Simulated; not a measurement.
# Sr2Cl4O8, PBE: a self-consistent calculation at fixed positions

Program: an electronic-structure code (development build), plane waves with its own PAW datasets. The cell is a slab in vacuum. It was generated, and needn't be a real material.

## Input

Lengths are in Å, energies in eV and positions fractional. Keys for the starting density, mixing and convergence are left out.

```yaml
crystal:
  lattice:
    - [10.908734, 0.0, 0.0]
    - [0.116714, -6.087266, 0.0]
    - [0.0, 0.0, 17.59116629]
  atoms:
    - { symbol: Sr, position: [0.16467, 0.744915, 0.5484706] }
    - { symbol: Sr, position: [0.382588, 0.255749, 0.44470331] }
    - { symbol: Cl, position: [0.503174, 0.743644, 0.55708963] }
    - { symbol: Cl, position: [0.839877, 0.736374, 0.54615015] }
    - { symbol: Cl, position: [0.04658, 0.247062, 0.4414383] }
    - { symbol: Cl, position: [0.724644, 0.249343, 0.44945843] }
    - { symbol: O, position: [0.398015, 0.895143, 0.53884614] }
    - { symbol: O, position: [0.946375, 0.89888, 0.54893499] }
    - { symbol: O, position: [0.255017, 0.599122, 0.41668882] }
    - { symbol: O, position: [0.522457, 0.591956, 0.48422387] }
    - { symbol: O, position: [0.166326, 0.104956, 0.45259119] }
    - { symbol: O, position: [0.609298, 0.10476, 0.44485435] }
    - { symbol: O, position: [0.304623, 0.390461, 0.58331118] }
    - { symbol: O, position: [0.02516, 0.398792, 0.51451597] }
kpoints:
  mp_grid: { grid: [2, 3, 1], shift: [0.5, 0.5, 0.0] }
magnetization:
  spin_polarized: false
scf:
  occupations: { method: fermi_dirac }
hamiltonian:
  pseudopotentials: { kind: paw }
  xc: pbe
basis:
  ecutwfc: 420
efield:
  axis: 3
  dipole_correction: true
```

## Result

- Free energy: -15930.7186 eV per cell, -1137.9085 eV per atom (its zero depends on the PAW datasets)
- Energy extrapolated to zero smearing: -15930.3224 eV per cell
- Valence electrons: 96
- k-points at the start of the run: 3
- Spin: not polarised

Electrons near each atom are the smooth valence density's integral over a sphere (radii in Å: Sr 1.40, Cl 1.28, O 0.95). The spheres may overlap, only waves up to 11 Å⁻¹ are summed, and the values aren't ionic charges.

| Atom | Electrons |
|---|---|
| Sr 1 | 7.96 |
| Sr 2 | 7.98 |
| Cl 3 | 7.51 |
| Cl 4 | 6.75 |
| Cl 5 | 7.23 |
| Cl 6 | 6.70 |
| O 7 | 5.85 |
| O 8 | 5.75 |
| O 9 | 5.34 |
| O 10 | 5.67 |
| O 11 | 5.76 |
| O 12 | 5.72 |
| O 13 | 5.31 |
| O 14 | 5.66 |

Long-wave Fourier components of the smooth valence density, as its integral over the cell times exp(-iG·r), in electrons:

| h k l | d, Å | Re | Im |
|---|---|---|---|
| 0 0 1 | 17.591 | -89.2 | -1.21 |
| 1 0 0 | 10.907 | -2.84 | -18.2 |
| 1 0 1 | 9.270 | 2.40 | 17.9 |
| 1 0 -1 | 9.270 | 2.42 | 14.3 |
| 0 0 2 | 8.796 | 70.6 | 2.00 |
| 1 0 2 | 6.847 | -1.34 | -14.2 |
| 1 0 -2 | 6.847 | -1.21 | -6.98 |
| 0 1 0 | 6.087 | -1.75 | -0.74 |
| 0 0 3 | 5.864 | -45.4 | -2.08 |
| 0 1 1 | 5.753 | -10.6 | -0.02 |
| 0 1 -1 | 5.753 | 12.9 | 0.87 |
| 2 0 0 | 5.453 | 3.99 | 0.22 |
| 1 1 0 | 5.359 | 1.09 | 5.31 |
| 1 -1 0 | 5.273 | 1.87 | 8.16 |

This state isn't known to be the ground state.
